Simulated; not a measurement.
# Cd6Ge3Sr2, RPBE: a self-consistent calculation at fixed positions

Program: an electronic-structure code (development build), plane waves with its own PAW datasets. The cell is a known structure type with other elements put in, then strained and with its atoms displaced. It was generated, and needn't be a real material.

## Input

Lengths are in Å, energies in eV and positions fractional. Keys for the starting density, mixing and convergence are left out.

```yaml
crystal:
  lattice:
    - [8.63355, -0.03896, 0.040438]
    - [-4.350516, 7.652221, -0.119729]
    - [0.021767, -0.061852, 4.504616]
  atoms:
    - { symbol: Cd, position: [0.210986, 0.03755, 0.020373] }
    - { symbol: Cd, position: [0.822333, 0.813682, 0.065059] }
    - { symbol: Cd, position: [0.022392, 0.222561, 0.010955] }
    - { symbol: Ge, position: [0.367887, 0.026806, 0.521461] }
    - { symbol: Ge, position: [0.632129, 0.618653, 0.552791] }
    - { symbol: Ge, position: [0.9905, 0.367977, 0.526873] }
    - { symbol: Sr, position: [0.331603, 0.677934, 0.049386] }
    - { symbol: Sr, position: [0.670436, 0.336224, 0.960332] }
    - { symbol: Cd, position: [0.712211, 0.018458, 0.538272] }
    - { symbol: Cd, position: [0.251136, 0.295846, 0.46518] }
    - { symbol: Cd, position: [0.019434, 0.736727, 0.483294] }
kpoints:
  mp_grid: { grid: [3, 3, 4], shift: [0.0, 0.5, 0.0] }
magnetization:
  spin_polarized: false
scf:
  occupations: { method: fermi_dirac }
  lower_state_search: "off"
hamiltonian:
  pseudopotentials: { kind: paw }
  xc: rpbe
basis:
  ecutwfc: 420
```

## Result

- Free energy: -69581.9896 eV per cell, -6325.6354 eV per atom (its zero depends on the PAW datasets)
- Energy extrapolated to zero smearing: -69581.9160 eV per cell
- Valence electrons: 182
- k-points at the start of the run: 19
- Spin: not polarised

Electrons near each atom are the smooth valence density's integral over a sphere (radii in Å: Cd 1.40, Ge 1.40, Sr 1.40). The spheres may overlap, only waves up to 11 Å⁻¹ are summed, and the values aren't ionic charges.

| Atom | Electrons |
|---|---|
| Cd 1 | 18.86 |
| Cd 2 | 18.73 |
| Cd 3 | 18.89 |
| Ge 4 | 12.85 |
| Ge 5 | 12.72 |
| Ge 6 | 12.92 |
| Sr 7 | 7.97 |
| Sr 8 | 8.00 |
| Cd 9 | 18.64 |
| Cd 10 | 18.78 |
| Cd 11 | 18.67 |

Long-wave Fourier components of the smooth valence density, as its integral over the cell times exp(-iG·r), in electrons:

| h k l | d, Å | Re | Im |
|---|---|---|---|
| 0 1 0 | 7.630 | 26.6 | -9.62 |
| 1 -1 0 | 7.542 | 28.0 | 1.22 |
| 1 0 0 | 7.486 | 32.2 | -5.85 |
| 0 0 1 | 4.503 | -21.9 | -4.22 |
| 1 -2 0 | 4.399 | -31.1 | -15.3 |
| 1 1 0 | 4.366 | -30.5 | -11.4 |
| 2 -1 0 | 4.316 | -17.3 | 6.09 |
| 0 1 -1 | 3.924 | 7.59 | 0.20 |
| 1 -1 1 | 3.903 | 15.2 | -10.7 |
| 1 0 -1 | 3.867 | 20.0 | 6.02 |
| 1 0 1 | 3.850 | 3.53 | -10.2 |
| 0 1 1 | 3.834 | 17.6 | -4.09 |
| 1 -1 -1 | 3.831 | 19.4 | 9.09 |
| 0 2 0 | 3.815 | -20.7 | -1.89 |

This state isn't known to be the ground state.
